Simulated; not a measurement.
# C16H8N4, a composed functional: a self-consistent calculation at fixed positions

Program: an electronic-structure code (development build), plane waves with its own PAW datasets. The cell is disordered. It was generated, and needn't be a real material.

## Input

Lengths are in Å, energies in eV and positions fractional. Keys for the starting density, mixing and convergence are left out.

```yaml
crystal:
  lattice:
    - [6.405688, -0.941694, -1.52757]
    - [0.282919, 6.917063, -0.009895]
    - [0.274961, 0.4963, 7.084668]
  atoms:
    - { symbol: C, position: [0.573166, 0.985019, 0.435323] }
    - { symbol: C, position: [0.359411, 0.230607, 0.165076] }
    - { symbol: C, position: [0.940659, 0.010726, 0.414036] }
    - { symbol: C, position: [0.039283, 0.278756, 0.194134] }
    - { symbol: C, position: [0.79881, 0.876592, 0.098104] }
    - { symbol: C, position: [0.999815, 0.609017, 0.252228] }
    - { symbol: C, position: [0.434486, 0.946464, 0.016569] }
    - { symbol: C, position: [0.219083, 0.910719, 0.273489] }
    - { symbol: C, position: [0.217321, 0.549297, 0.784133] }
    - { symbol: C, position: [0.275483, 0.204403, 0.496529] }
    - { symbol: C, position: [0.708626, 0.243555, 0.233686] }
    - { symbol: C, position: [0.457749, 0.295457, 0.85425] }
    - { symbol: H, position: [0.026254, 0.470674, 0.526174] }
    - { symbol: H, position: [0.625331, 0.266556, 0.530902] }
    - { symbol: H, position: [0.785819, 0.457753, 0.623139] }
    - { symbol: H, position: [0.319787, 0.525569, 0.287129] }
    - { symbol: C, position: [0.744816, 0.691978, 0.426202] }
    - { symbol: C, position: [0.917647, 0.743547, 0.801761] }
    - { symbol: C, position: [0.221959, 0.886892, 0.659525] }
    - { symbol: C, position: [0.474955, 0.514083, 0.570783] }
    - { symbol: H, position: [0.797381, 0.239115, 0.963856] }
    - { symbol: H, position: [0.774685, 0.472828, 0.870833] }
    - { symbol: H, position: [0.004243, 0.377156, 0.909708] }
    - { symbol: H, position: [0.39217, 0.640946, 0.090332] }
    - { symbol: "N", position: [0.648696, 0.049104, 0.769305] }
    - { symbol: "N", position: [0.077098, 0.038143, 0.955996] }
    - { symbol: "N", position: [0.561168, 0.715405, 0.841602] }
    - { symbol: "N", position: [0.94605, 0.219805, 0.671248] }
kpoints:
  mp_grid: { grid: [3, 3, 3], shift: [0.5, 0.5, 0.0] }
magnetization:
  spin_polarized: false
scf:
  occupations: { method: fermi_dirac }
  lower_state_search: "off"
hamiltonian:
  pseudopotentials: { kind: paw }
  xc: { exchange: r2scan, correlation: pbesol }
basis:
  ecutwfc: 500
```

## Result

- Free energy: -5589.7578 eV per cell, -199.6342 eV per atom (its zero depends on the PAW datasets)
- Energy extrapolated to zero smearing: -5589.5394 eV per cell
- Valence electrons: 92
- k-points at the start of the run: 14
- Spin: not polarised

Electrons near each atom are the smooth valence density's integral over a sphere (radii in Å: C 1.06, H 0.66, N 1.02). The spheres may overlap, only waves up to 11 Å⁻¹ are summed, and the values aren't ionic charges.

| Atom | Electrons |
|---|---|
| C 1 | 2.90 |
| C 2 | 2.95 |
| C 3 | 2.94 |
| C 4 | 2.97 |
| C 5 | 2.87 |
| C 6 | 2.91 |
| C 7 | 2.88 |
| C 8 | 2.91 |
| C 9 | 2.91 |
| C 10 | 2.90 |
| C 11 | 2.94 |
| C 12 | 2.88 |
| H 13 | 0.42 |
| H 14 | 0.41 |
| H 15 | 0.43 |
| H 16 | 0.43 |
| C 17 | 2.91 |
| C 18 | 2.85 |
| C 19 | 2.85 |
| C 20 | 2.92 |
| H 21 | 0.42 |
| H 22 | 0.43 |
| H 23 | 0.42 |
| H 24 | 0.41 |
| N 25 | 4.14 |
| N 26 | 4.13 |
| N 27 | 4.14 |
| N 28 | 4.15 |

Long-wave Fourier components of the smooth valence density, as its integral over the cell times exp(-iG·r), in electrons:

| h k l | d, Å | Re | Im |
|---|---|---|---|
| 0 0 1 | 6.953 | 0.86 | 4.59 |
| 0 1 0 | 6.878 | 11.4 | -3.47 |
| 1 0 0 | 6.489 | 1.34 | 1.06 |
| 1 0 -1 | 5.289 | 1.05 | 3.32 |
| 0 1 1 | 5.019 | 0.43 | -1.28 |
| 1 -1 0 | 4.947 | 3.85 | 2.32 |
| 0 1 -1 | 4.770 | 5.56 | 3.59 |
| 1 1 0 | 4.522 | -1.87 | -0.39 |
| 1 -1 -1 | 4.439 | 5.00 | 0.02 |
| 1 0 1 | 4.339 | -2.02 | -5.56 |
| 1 1 -1 | 3.983 | -1.49 | -4.15 |
| 1 -1 1 | 3.718 | -5.60 | 0.65 |
| 1 1 1 | 3.624 | -0.69 | 3.92 |
| 0 0 2 | 3.476 | -6.74 | 3.56 |

This state isn't known to be the ground state.
